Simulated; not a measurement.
# ReNiC6Sr2, r2SCAN: a self-consistent calculation at fixed positions

Program: an electronic-structure code (development build), plane waves with its own PAW datasets. The cell is a known structure type with other elements put in, at an estimated volume. It was generated, and needn't be a real material.

## Input

Lengths are in Å, energies in eV and positions fractional. Keys for the starting density, mixing and convergence are left out.

```yaml
crystal:
  lattice:
    - [0.0, 5.567711, 0.0]
    - [5.567711, 0.0, 0.0]
    - [2.783856, 2.783856, -3.975022]
  atoms:
    - { symbol: Re, position: [0.5, 0.5, 0.0] }
    - { symbol: Ni, position: [0.0, 0.0, 0.0] }
    - { symbol: C, position: [0.2277, 0.2861, 0.0] }
    - { symbol: C, position: [0.2861, 0.7723, 0.0] }
    - { symbol: C, position: [0.7723, 0.7139, 0.0] }
    - { symbol: C, position: [0.7139, 0.2277, 0.0] }
    - { symbol: C, position: [0.2571, 0.2571, 0.4858] }
    - { symbol: C, position: [0.7429, 0.7429, 0.5142] }
    - { symbol: Sr, position: [0.75, 0.25, 0.5] }
    - { symbol: Sr, position: [0.25, 0.75, 0.5] }
kpoints:
  mp_grid: { grid: [4, 4, 5], shift: [0.5, 0.5, 0.0] }
magnetization:
  spin_polarized: false
scf:
  occupations: { method: cold, width: 0.258 }
  lower_state_search: "off"
hamiltonian:
  pseudopotentials: { kind: paw }
  xc: r2scan
basis:
  ecutwfc: 500
```

## Result

- Free energy: -25332.2639 eV per cell, -2533.2264 eV per atom (its zero depends on the PAW datasets)
- Energy extrapolated to zero smearing: -25332.2622 eV per cell
- Valence electrons: 77
- k-points at the start of the run: 40
- Spin: not polarised

Electrons near each atom are the smooth valence density's integral over a sphere (radii in Å: Re 1.40, Ni 1.38, C 1.06, Sr 1.40). The spheres may overlap, only waves up to 11 Å⁻¹ are summed, and the values aren't ionic charges.

| Atom | Electrons |
|---|---|
| Re 1 | 15.15 |
| Ni 2 | 18.35 |
| C 3 | 3.69 |
| C 4 | 3.69 |
| C 5 | 3.69 |
| C 6 | 3.69 |
| C 7 | 3.68 |
| C 8 | 3.68 |
| Sr 9 | 8.21 |
| Sr 10 | 8.21 |

Long-wave Fourier components of the smooth valence density, as its integral over the cell times exp(-iG·r), in electrons:

| h k l | d, Å | Re | Im |
|---|---|---|---|
| 0 1 0 | 4.561 | 3.60 | 0.00 |
| 0 1 1 | 4.561 | 3.60 | 0.00 |
| 1 0 0 | 4.561 | 3.60 | 0.00 |
| 1 0 1 | 4.561 | 3.60 | 0.00 |
| 0 0 1 | 3.975 | 19.0 | 0.00 |
| 1 1 1 | 3.937 | 18.6 | 0.00 |
| 1 -1 0 | 3.937 | 18.6 | 0.00 |
| 1 1 0 | 2.797 | 24.6 | 0.00 |
| 1 -1 1 | 2.797 | 24.6 | 0.00 |
| 1 -1 -1 | 2.797 | 24.6 | 0.00 |
| 1 1 2 | 2.797 | 24.6 | 0.00 |
| 0 2 1 | 2.784 | 25.3 | 0.00 |
| 2 0 1 | 2.784 | 25.3 | 0.00 |
| 0 1 2 | 2.393 | 5.98 | 0.00 |

This state isn't known to be the ground state.
